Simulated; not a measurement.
# Mg3Au3Dy3, r2SCAN +U: a self-consistent calculation at fixed positions

Program: an electronic-structure code (development build), plane waves with its own PAW datasets. The cell is a known structure type with other elements put in, at an estimated volume. It was generated, and needn't be a real material.

## Input

Lengths are in Å, energies in eV and positions fractional. Keys for the starting density, mixing and convergence are left out.

```yaml
crystal:
  lattice:
    - [3.76276116, 6.51729382, 0.0]
    - [-3.76276116, 6.51729382, 0.0]
    - [0.0, 0.0, 4.10664902]
  atoms:
    - { symbol: Mg, position: [0.754, 0.246, 0.5] }
    - { symbol: Mg, position: [0.246, 0.0, 0.5] }
    - { symbol: Mg, position: [0.0, 0.754, 0.5] }
    - { symbol: Au, position: [0.0, 0.0, 0.0] }
    - { symbol: Au, position: [0.3333, 0.3334, 0.5] }
    - { symbol: Au, position: [0.6667, 0.6666, 0.5] }
    - { symbol: Dy, position: [0.4125, 0.5875, 0.0], spin: 5.0 }
    - { symbol: Dy, position: [0.5875, 0.0, 0.0], spin: 5.0 }
    - { symbol: Dy, position: [0.0, 0.4125, 0.0], spin: 5.0 }
kpoints:
  mp_grid: { grid: [3, 3, 5], shift: [0.0, 0.0, 0.0] }
magnetization:
  spin_polarized: true
scf:
  occupations: { method: fermi_dirac }
hamiltonian:
  pseudopotentials: { kind: paw }
  xc: r2scan
  hubbard: { projectors: atomic, sites: [{ species: Dy, l: f, u_eff: 5.98 }] }
basis:
  ecutwfc: 500
```

## Result

- Free energy: -77129.8113 eV per cell, -8569.9790 eV per atom (its zero depends on the PAW datasets)
- Energy extrapolated to zero smearing: -77129.7026 eV per cell
- Valence electrons: 147
- k-points at the start of the run: 23 (the crystal's symmetry wasn't imposed)
- Spin: collinear
- Total spin moment of the cell: about 16.5 μB

Electrons near each atom are the smooth valence density's integral over a sphere (radii in Å: Mg 1.40, Au 1.40, Dy 1.40). The spheres may overlap, only waves up to 11 Å⁻¹ are summed, and the values aren't ionic charges. The spin moments are the program's own, from other spheres that don't overlap.

| Atom | Electrons | Spin moment, μB |
|---|---|---|
| Mg 1 | 9.05 | 0.02 |
| Mg 2 | 9.05 | 0.02 |
| Mg 3 | 9.05 | 0.02 |
| Au 4 | 18.03 | 0.01 |
| Au 5 | 17.99 | 0.01 |
| Au 6 | 17.99 | 0.01 |
| Dy 7 | 17.63 | 5.17 |
| Dy 8 | 17.63 | 5.17 |
| Dy 9 | 17.63 | 5.17 |

Long-wave Fourier components of the smooth valence density, as its integral over the cell times exp(-iG·r), in electrons:

| h k l | d, Å | Re | Im |
|---|---|---|---|
| 1 1 0 | 6.517 | -2.89 | 0.00 |
| 1 0 0 | 6.517 | -2.89 | 0.00 |
| 0 1 0 | 6.517 | -2.91 | 0.00 |
| 0 0 1 | 4.107 | 6.24 | 0.00 |
| 2 1 0 | 3.763 | 16.3 | -12.5 |
| 1 2 0 | 3.763 | 16.3 | 12.5 |
| 1 -1 0 | 3.763 | 16.3 | 12.5 |
| 1 1 1 | 3.474 | 8.78 | 0.00 |
| 1 1 -1 | 3.474 | 8.79 | 0.00 |
| 0 1 1 | 3.474 | 8.79 | 0.00 |
| 0 1 -1 | 3.474 | 8.80 | 0.00 |
| 1 0 1 | 3.474 | 8.78 | 0.00 |
| 1 0 -1 | 3.474 | 8.79 | 0.00 |
| 2 2 0 | 3.259 | 17.7 | 0.00 |

This state isn't known to be the ground state. An open f shell has many self-consistent states, and a run often ends in a higher one.
